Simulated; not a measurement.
# PdCoO2, PBE: a self-consistent calculation at fixed positions

Program: an electronic-structure code (development build), plane waves with its own PAW datasets. The cell matches entry 4515175 of the Crystallography Open Database, at 0.980 times its volume per atom.

## Input

Lengths are in Å, energies in eV and positions fractional. Keys for the starting density, mixing and convergence are left out.

```yaml
crystal:
  lattice:
    - [1.413052, 2.447476, 0.0]
    - [-1.413052, 2.447476, 0.0]
    - [0.0, -1.63165, 5.920415]
  atoms:
    - { symbol: Pd, position: [0.0, 0.0, 0.0] }
    - { symbol: Co, position: [0.5, 0.5, 0.5] }
    - { symbol: O, position: [0.11215, 0.11215, 0.33645] }
    - { symbol: O, position: [0.88785, 0.88785, 0.66355] }
kpoints:
  mp_grid: { grid: [7, 7, 3], shift: [0.5, 0.5, 0.0] }
magnetization:
  spin_polarized: false
scf:
  occupations: { method: fermi_dirac }
  lower_state_search: "off"
hamiltonian:
  pseudopotentials: { kind: paw }
  xc: pbe
basis:
  ecutwfc: 420
```

## Result

- Free energy: -13232.2933 eV per cell, -3308.0733 eV per atom (its zero depends on the PAW datasets)
- Energy extrapolated to zero smearing: -13232.2815 eV per cell
- Valence electrons: 47
- k-points at the start of the run: 44
- Spin: not polarised

Electrons near each atom are the smooth valence density's integral over a sphere (radii in Å: Pd 1.40, Co 1.39, O 0.95). The spheres may overlap, only waves up to 11 Å⁻¹ are summed, and the values aren't ionic charges.

| Atom | Electrons |
|---|---|
| Pd 1 | 17.47 |
| Co 2 | 18.06 |
| O 3 | 5.75 |
| O 4 | 5.75 |

Long-wave Fourier components of the smooth valence density, as its integral over the cell times exp(-iG·r), in electrons:

| h k l | d, Å | Re | Im |
|---|---|---|---|
| 0 0 1 | 5.920 | -5.29 | 0.00 |
| 0 0 2 | 2.960 | 19.9 | 0.00 |
| 0 1 0 | 2.425 | 4.04 | 0.00 |
| 1 0 0 | 2.425 | 4.04 | 0.00 |
| 1 1 -1 | 2.425 | 4.02 | 0.00 |
| 0 1 -1 | 2.360 | 21.2 | 0.00 |
| 1 0 -1 | 2.360 | 21.2 | 0.00 |
| 1 1 0 | 2.360 | 21.2 | 0.00 |
| 1 0 1 | 2.143 | 12.1 | 0.00 |
| 1 1 -2 | 2.143 | 12.1 | 0.00 |
| 0 1 1 | 2.143 | 12.1 | 0.00 |
| 1 0 -2 | 2.015 | -7.72 | 0.00 |
| 0 1 -2 | 2.015 | -7.72 | 0.00 |
| 1 1 1 | 2.015 | -7.74 | 0.00 |

This state isn't known to be the ground state.
